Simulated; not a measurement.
# Gd4Ta4Pd4, a composed functional: a self-consistent calculation at fixed positions

Program: an electronic-structure code (development build), plane waves with its own PAW datasets. The cell is a known structure type with other elements put in, at an estimated volume. It was generated, and needn't be a real material.

## Input

Lengths are in Å, energies in eV and positions fractional. Keys for the starting density, mixing and convergence are left out.

```yaml
crystal:
  lattice:
    - [7.629503, 0.0, 0.0]
    - [0.0, 4.438166, 0.0]
    - [0.0, 0.0, 8.896206]
  atoms:
    - { symbol: Gd, position: [0.03129, 0.25, 0.67482] }
    - { symbol: Gd, position: [0.46871, 0.75, 0.17482] }
    - { symbol: Gd, position: [0.53129, 0.25, 0.82518] }
    - { symbol: Gd, position: [0.96871, 0.75, 0.32518] }
    - { symbol: Ta, position: [0.1393, 0.25, 0.0612] }
    - { symbol: Ta, position: [0.3607, 0.75, 0.5612] }
    - { symbol: Ta, position: [0.6393, 0.25, 0.4388] }
    - { symbol: Ta, position: [0.8607, 0.75, 0.9388] }
    - { symbol: Pd, position: [0.26713, 0.25, 0.37288] }
    - { symbol: Pd, position: [0.23287, 0.75, 0.87288] }
    - { symbol: Pd, position: [0.76713, 0.25, 0.12712] }
    - { symbol: Pd, position: [0.73287, 0.75, 0.62712] }
kpoints:
  mp_grid: { grid: [3, 4, 2], shift: [0.0, 0.0, 0.0] }
magnetization:
  spin_polarized: false
scf:
  occupations: { method: fermi_dirac }
  lower_state_search: "off"
hamiltonian:
  pseudopotentials: { kind: paw }
  xc: { exchange: { b88: 0.12, pbe: 0.88 }, correlation: lda }
basis:
  ecutwfc: 420
```

## Result

- Free energy: -105805.6289 eV per cell, -8817.1357 eV per atom (its zero depends on the PAW datasets)
- Energy extrapolated to zero smearing: -105804.4580 eV per cell
- Valence electrons: 196
- k-points at the start of the run: 12
- Spin: not polarised

Electrons near each atom are the smooth valence density's integral over a sphere (radii in Å: Gd 1.40, Ta 1.40, Pd 1.40). The spheres may overlap, only waves up to 11 Å⁻¹ are summed, and the values aren't ionic charges.

| Atom | Electrons |
|---|---|
| Gd 1 | 15.81 |
| Gd 2 | 15.81 |
| Gd 3 | 15.81 |
| Gd 4 | 15.81 |
| Ta 5 | 10.91 |
| Ta 6 | 10.91 |
| Ta 7 | 10.91 |
| Ta 8 | 10.91 |
| Pd 9 | 17.32 |
| Pd 10 | 17.32 |
| Pd 11 | 17.32 |
| Pd 12 | 17.32 |

Long-wave Fourier components of the smooth valence density, as its integral over the cell times exp(-iG·r), in electrons:

| h k l | d, Å | Re | Im |
|---|---|---|---|
| 1 0 1 | 5.791 | 3.01 | 0.00 |
| 1 0 -1 | 5.791 | 3.01 | 0.00 |
| 0 0 2 | 4.448 | -6.96 | 0.00 |
| 0 1 1 | 3.971 | -7.10 | 0.00 |
| 0 1 -1 | 3.971 | 7.10 | 0.00 |
| 1 0 2 | 3.843 | 28.9 | 0.00 |
| 1 0 -2 | 3.843 | -28.9 | 0.00 |
| 2 0 0 | 3.815 | -13.0 | 0.00 |
| 1 1 1 | 3.523 | 18.6 | 0.00 |
| 1 1 -1 | 3.523 | 18.6 | 0.00 |
| 1 -1 1 | 3.523 | -18.6 | 0.00 |
| 1 -1 -1 | 3.523 | -18.6 | 0.00 |
| 2 0 1 | 3.506 | 12.8 | 0.00 |
| 2 0 -1 | 3.506 | -12.8 | 0.00 |

A later search on this cell and these settings reached a state 26 meV per atom lower, so the state above isn't the ground state.
